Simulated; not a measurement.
# Sr4Cu2O6, r2SCAN: a self-consistent calculation at fixed positions

Program: an electronic-structure code (development build), plane waves with its own PAW datasets. The cell matches entry 2002247 of the Crystallography Open Database, at 1.021 times its volume per atom.

## Input

Lengths are in Å, energies in eV and positions fractional. Keys for the starting density, mixing and convergence are left out.

```yaml
crystal:
  lattice:
    - [-12.77646484, 3.93927573, 3.50929855]
    - [6.38823242, -1.96963787, 1.75464927]
    - [6.38823242, 1.96963787, -1.75464927]
  atoms:
    - { symbol: Sr, position: [0.25, 0.3524, 0.8524] }
    - { symbol: Sr, position: [0.75, 0.3524, 0.8524] }
    - { symbol: Sr, position: [0.25, 0.6476, 0.1476] }
    - { symbol: Sr, position: [0.75, 0.6476, 0.1476] }
    - { symbol: Cu, position: [0.25, 0.0, 0.5], spin: 1.0 }
    - { symbol: Cu, position: [0.75, 0.0, 0.5], spin: -1.0 }
    - { symbol: O, position: [0.25, 0.154, 0.654] }
    - { symbol: O, position: [0.75, 0.154, 0.654] }
    - { symbol: O, position: [0.25, 0.846, 0.346] }
    - { symbol: O, position: [0.75, 0.846, 0.346] }
    - { symbol: O, position: [0.0, 0.0, 0.0] }
    - { symbol: O, position: [0.5, 0.0, 0.0] }
kpoints:
  mp_grid: { grid: [4, 5, 5], shift: [0.0, 0.5, 0.0] }
magnetization:
  spin_polarized: true
scf:
  occupations: { method: fermi_dirac, width: 0.0284 }
hamiltonian:
  pseudopotentials: { kind: paw }
  xc: r2scan
basis:
  ecutwfc: 500
```

## Result

- Free energy: -30906.6408 eV per cell, -2575.5534 eV per atom (its zero depends on the PAW datasets)
- Energy extrapolated to zero smearing: -30906.6408 eV per cell
- Valence electrons: 114
- k-points at the start of the run: 51
- Spin: collinear
- Total spin moment of the cell: about 0.0 μB

Electrons near each atom are the smooth valence density's integral over a sphere (radii in Å: Sr 1.40, Cu 1.40, O 0.95). The spheres may overlap, only waves up to 11 Å⁻¹ are summed, and the values aren't ionic charges. The spin moments are the program's own, from other spheres that don't overlap.

| Atom | Electrons | Spin moment, μB |
|---|---|---|
| Sr 1 | 8.12 | 0.00 |
| Sr 2 | 8.12 | 0.00 |
| Sr 3 | 8.12 | 0.00 |
| Sr 4 | 8.12 | 0.00 |
| Cu 5 | 19.01 | 0.46 |
| Cu 6 | 19.01 | -0.46 |
| O 7 | 5.66 | 0.07 |
| O 8 | 5.66 | -0.07 |
| O 9 | 5.66 | 0.07 |
| O 10 | 5.66 | -0.07 |
| O 11 | 5.71 | 0.00 |
| O 12 | 5.71 | 0.00 |

Long-wave Fourier components of the smooth valence density, as its integral over the cell times exp(-iG·r), in electrons:

| h k l | d, Å | Re | Im |
|---|---|---|---|
| 2 -1 -1 | 6.388 | 29.5 | 0.00 |
| 0 0 1 | 3.764 | -18.7 | 0.00 |
| 2 -1 0 | 3.764 | -18.7 | 0.00 |
| 0 1 0 | 3.384 | 38.5 | 0.00 |
| 2 0 -1 | 3.384 | 38.5 | 0.00 |
| 4 -2 -2 | 3.194 | 7.79 | 0.00 |
| 2 -1 -2 | 2.892 | -18.8 | 0.00 |
| 4 -2 -1 | 2.892 | -18.8 | 0.00 |
| 2 -2 -1 | 2.708 | 34.8 | 0.00 |
| 4 -1 -2 | 2.708 | 34.8 | 0.00 |
| 0 1 -1 | 2.620 | -51.0 | 0.00 |
| 2 0 0 | 2.620 | -51.0 | 0.00 |
| 2 -2 0 | 2.424 | -8.84 | 0.00 |
| 2 0 -2 | 2.424 | -8.84 | 0.00 |

This state isn't known to be the ground state.
